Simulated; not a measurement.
# CdSnNa2S4, PBE: a self-consistent calculation at fixed positions

Program: an electronic-structure code (development build), plane waves with its own PAW datasets. The cell is a slab in vacuum. It was generated, and needn't be a real material.

## Input

Lengths are in Å, energies in eV and positions fractional. Keys for the starting density, mixing and convergence are left out.

```yaml
crystal:
  lattice:
    - [6.400555, 0.0, 0.0]
    - [-3.141253, -5.601077, 0.0]
    - [0.0, 0.0, 19.91593618]
  atoms:
    - { symbol: Cd, position: [0.184568, 0.314514, 0.51224778] }
    - { symbol: Sn, position: [0.833162, 0.634555, 0.44732969] }
    - { symbol: Na, position: [0.49558, 0.924143, 0.59356652] }
    - { symbol: Na, position: [0.487374, 0.936021, 0.38426522] }
    - { symbol: S, position: [0.58392, 0.589153, 0.53618958] }
    - { symbol: S, position: [0.919557, 0.339606, 0.42801854] }
    - { symbol: S, position: [0.977124, 0.326924, 0.61573478] }
    - { symbol: S, position: [0.213266, 0.973973, 0.47296289] }
kpoints:
  mp_grid: { grid: [3, 3, 1], shift: [0.5, 0.5, 0.0] }
magnetization:
  spin_polarized: false
scf:
  occupations: { method: fermi_dirac }
hamiltonian:
  pseudopotentials: { kind: paw }
  xc: pbe
basis:
  ecutwfc: 420
```

## Result

- Free energy: -20861.8526 eV per cell, -2607.7316 eV per atom (its zero depends on the PAW datasets)
- Energy extrapolated to zero smearing: -20861.7621 eV per cell
- Valence electrons: 76
- k-points at the start of the run: 5
- Spin: not polarised

Electrons near each atom are the smooth valence density's integral over a sphere (radii in Å: Cd 1.40, Sn 1.40, Na 1.40, S 1.32). The spheres may overlap, only waves up to 11 Å⁻¹ are summed, and the values aren't ionic charges.

| Atom | Electrons |
|---|---|
| Cd 1 | 18.99 |
| Sn 2 | 12.50 |
| Na 3 | 8.16 |
| Na 4 | 8.21 |
| S 5 | 5.41 |
| S 6 | 5.43 |
| S 7 | 5.09 |
| S 8 | 5.40 |

Long-wave Fourier components of the smooth valence density, as the integral over the cell of the density times exp(-iG·r), in electrons:

| h k l | d, Å | Re | Im |
|---|---|---|---|
| 0 0 1 | 19.916 | -68.1 | -2.09 |
| 0 0 2 | 9.958 | 48.1 | 3.89 |
| 0 0 3 | 6.639 | -24.7 | -4.89 |
| 0 1 0 | 5.601 | -4.53 | -5.93 |
| 1 0 0 | 5.582 | 3.22 | -6.02 |
| 1 -1 0 | 5.532 | -0.91 | 9.35 |
| 0 1 1 | 5.392 | 10.6 | 5.08 |
| 0 1 -1 | 5.392 | 1.36 | 7.22 |
| 1 0 1 | 5.375 | -1.04 | 6.49 |
| 1 0 -1 | 5.375 | -7.67 | 6.99 |
| 1 -1 1 | 5.330 | -9.99 | -5.80 |
| 1 -1 -1 | 5.330 | 4.31 | -9.22 |
| 0 0 4 | 4.979 | 6.60 | 4.62 |
| 0 1 2 | 4.882 | -16.9 | -6.37 |

This state isn't known to be the ground state.
